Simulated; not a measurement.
# Cl6O4Mo2Tl2, PBE: a self-consistent calculation at fixed positions

Program: an electronic-structure code (development build), plane waves with its own PAW datasets. The cell is a known structure type with other elements put in, then strained and with its atoms displaced. It was generated, and needn't be a real material.

## Input

Lengths are in Å, energies in eV and positions fractional. Keys for the starting density, mixing and convergence are left out.

```yaml
crystal:
  lattice:
    - [0.068832, 7.056125, 0.00815]
    - [6.014773, 0.058545, -0.279313]
    - [3.400963, 3.548422, -8.084929]
  atoms:
    - { symbol: Cl, position: [0.512723, 0.509964, 0.489595] }
    - { symbol: Cl, position: [0.50361, 0.985927, 0.486123] }
    - { symbol: O, position: [0.308058, 0.292619, 0.8911] }
    - { symbol: O, position: [0.332537, 0.832227, 0.875671] }
    - { symbol: O, position: [0.692263, 0.177111, 0.118316] }
    - { symbol: O, position: [0.682844, 0.67141, 0.126023] }
    - { symbol: Mo, position: [0.373393, 0.149959, 0.723465] }
    - { symbol: Mo, position: [0.627069, 0.870402, 0.270592] }
    - { symbol: Cl, position: [0.678775, 0.156156, 0.675824] }
    - { symbol: Cl, position: [0.122321, 0.152466, 0.678224] }
    - { symbol: Cl, position: [0.290198, 0.829471, 0.324875] }
    - { symbol: Cl, position: [0.885073, 0.841586, 0.333163] }
    - { symbol: Tl, position: [0.881649, 0.622774, 0.738095] }
    - { symbol: Tl, position: [0.125029, 0.350724, 0.275757] }
kpoints:
  mp_grid: { grid: [3, 4, 3], shift: [0.0, 0.0, 0.5] }
magnetization:
  spin_polarized: false
scf:
  occupations: { method: fermi_dirac }
  lower_state_search: "off"
hamiltonian:
  pseudopotentials: { kind: paw }
  xc: pbe
basis:
  ecutwfc: 420
```

## Result

- Free energy: -41545.0975 eV per cell, -2967.5070 eV per atom (its zero depends on the PAW datasets)
- Energy extrapolated to zero smearing: -41545.0960 eV per cell
- Valence electrons: 120
- k-points at the start of the run: 19
- Spin: not polarised

Electrons near each atom are the smooth valence density's integral over a sphere (radii in Å: Cl 1.28, O 0.95, Mo 1.40, Tl 1.40). The spheres may overlap, only waves up to 11 Å⁻¹ are summed, and the values aren't ionic charges.

| Atom | Electrons |
|---|---|
| Cl 1 | 6.61 |
| Cl 2 | 6.42 |
| O 3 | 5.42 |
| O 4 | 5.55 |
| O 5 | 5.61 |
| O 6 | 5.39 |
| Mo 7 | 13.94 |
| Mo 8 | 13.72 |
| Cl 9 | 6.56 |
| Cl 10 | 6.62 |
| Cl 11 | 6.36 |
| Cl 12 | 6.46 |
| Tl 13 | 11.05 |
| Tl 14 | 11.06 |

Long-wave Fourier components of the smooth valence density, as its integral over the cell times exp(-iG·r), in electrons:

| h k l | d, Å | Re | Im |
|---|---|---|---|
| 0 0 1 | 7.924 | -13.5 | -1.07 |
| 1 0 0 | 6.454 | -17.6 | -0.09 |
| 1 0 1 | 6.437 | 16.8 | 0.38 |
| 0 1 1 | 5.785 | 13.7 | -1.81 |
| 0 1 0 | 5.445 | 14.1 | -1.33 |
| 1 1 1 | 4.614 | 1.29 | -2.61 |
| 1 -1 0 | 4.525 | 2.97 | -0.83 |
| 1 0 -1 | 4.236 | -9.92 | 0.29 |
| 1 0 2 | 4.221 | 7.95 | 1.09 |
| 0 1 2 | 4.157 | -20.8 | 1.49 |
| 1 1 2 | 4.110 | 32.6 | -2.19 |
| 1 -1 -1 | 4.056 | -33.3 | 0.31 |
| 0 0 2 | 3.962 | -34.8 | 2.62 |
| 1 1 0 | 3.874 | -32.4 | -1.68 |

This state isn't known to be the ground state.
